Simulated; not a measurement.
# C2H6, r2SCAN: a self-consistent calculation at fixed positions

Program: an electronic-structure code (development build), plane waves with its own PAW datasets. The system is an isolated atom, molecule or cluster in a periodic box.

## Input

Lengths are in Å, energies in eV and positions fractional. Keys for the starting density, mixing and convergence are left out.

```yaml
crystal:
  lattice:
    - [13.780844, 0.0, 0.0]
    - [0.0, 13.788133, 0.0]
    - [0.0, 0.0, 13.522902]
  atoms:
    - { symbol: C, position: [0.451713482, 0.456646441, 0.463704522] }
    - { symbol: C, position: [0.532585529, 0.523025543, 0.510757115] }
    - { symbol: H, position: [0.406746834, 0.424582818, 0.519616162] }
    - { symbol: H, position: [0.405062172, 0.508643238, 0.41501701] }
    - { symbol: H, position: [0.486455933, 0.404848031, 0.412788512] }
    - { symbol: H, position: [0.594937828, 0.504031246, 0.485770621] }
    - { symbol: H, position: [0.523554871, 0.510783797, 0.587211488] }
    - { symbol: H, position: [0.526182823, 0.595151969, 0.485855438] }
kpoints:
  mp_grid: { grid: [1, 1, 1], shift: [0.0, 0.0, 0.0] }
magnetization:
  spin_polarized: false
scf:
  occupations: { method: fixed }
  lower_state_search: "off"
hamiltonian:
  pseudopotentials: { kind: paw }
  xc: r2scan
basis:
  ecutwfc: 500
```

## Result

- Free energy: -599.8639 eV per cell, -74.9830 eV per atom (its zero depends on the PAW datasets)
- Valence electrons: 14
- k-points at the start of the run: 1
- Spin: not polarised

Electrons near each atom are the smooth valence density's integral over a sphere (radii in Å: C 1.06, H 0.66). The spheres may overlap, only waves up to 11 Å⁻¹ are summed, and the values aren't ionic charges.

| Atom | Electrons |
|---|---|
| C 1 | 4.50 |
| C 2 | 4.81 |
| H 3 | 0.90 |
| H 4 | 0.80 |
| H 5 | 0.87 |
| H 6 | 1.07 |
| H 7 | 0.93 |
| H 8 | 0.93 |

Long-wave Fourier components of the smooth valence density, as its integral over the cell times exp(-iG·r), in electrons:

| h k l | d, Å | Re | Im |
|---|---|---|---|
| 0 1 0 | 13.788 | -13.0 | -0.79 |
| 1 0 0 | 13.781 | -12.9 | -0.70 |
| 0 0 1 | 13.523 | -13.1 | -1.17 |
| 1 1 0 | 9.747 | 11.2 | 1.28 |
| 1 -1 0 | 9.747 | 12.8 | -0.08 |
| 0 1 1 | 9.655 | 11.8 | 1.71 |
| 0 1 -1 | 9.655 | 12.7 | -0.35 |
| 1 0 1 | 9.652 | 11.5 | 1.62 |
| 1 0 -1 | 9.652 | 12.7 | -0.44 |
| 1 1 1 | 7.907 | -9.47 | -1.92 |
| 1 1 -1 | 7.907 | -11.5 | -0.24 |
| 1 -1 1 | 7.907 | -11.9 | -0.87 |
| 1 -1 -1 | 7.907 | -12.1 | 1.04 |
| 0 2 0 | 6.894 | 10.5 | 1.31 |

This state isn't known to be the ground state.
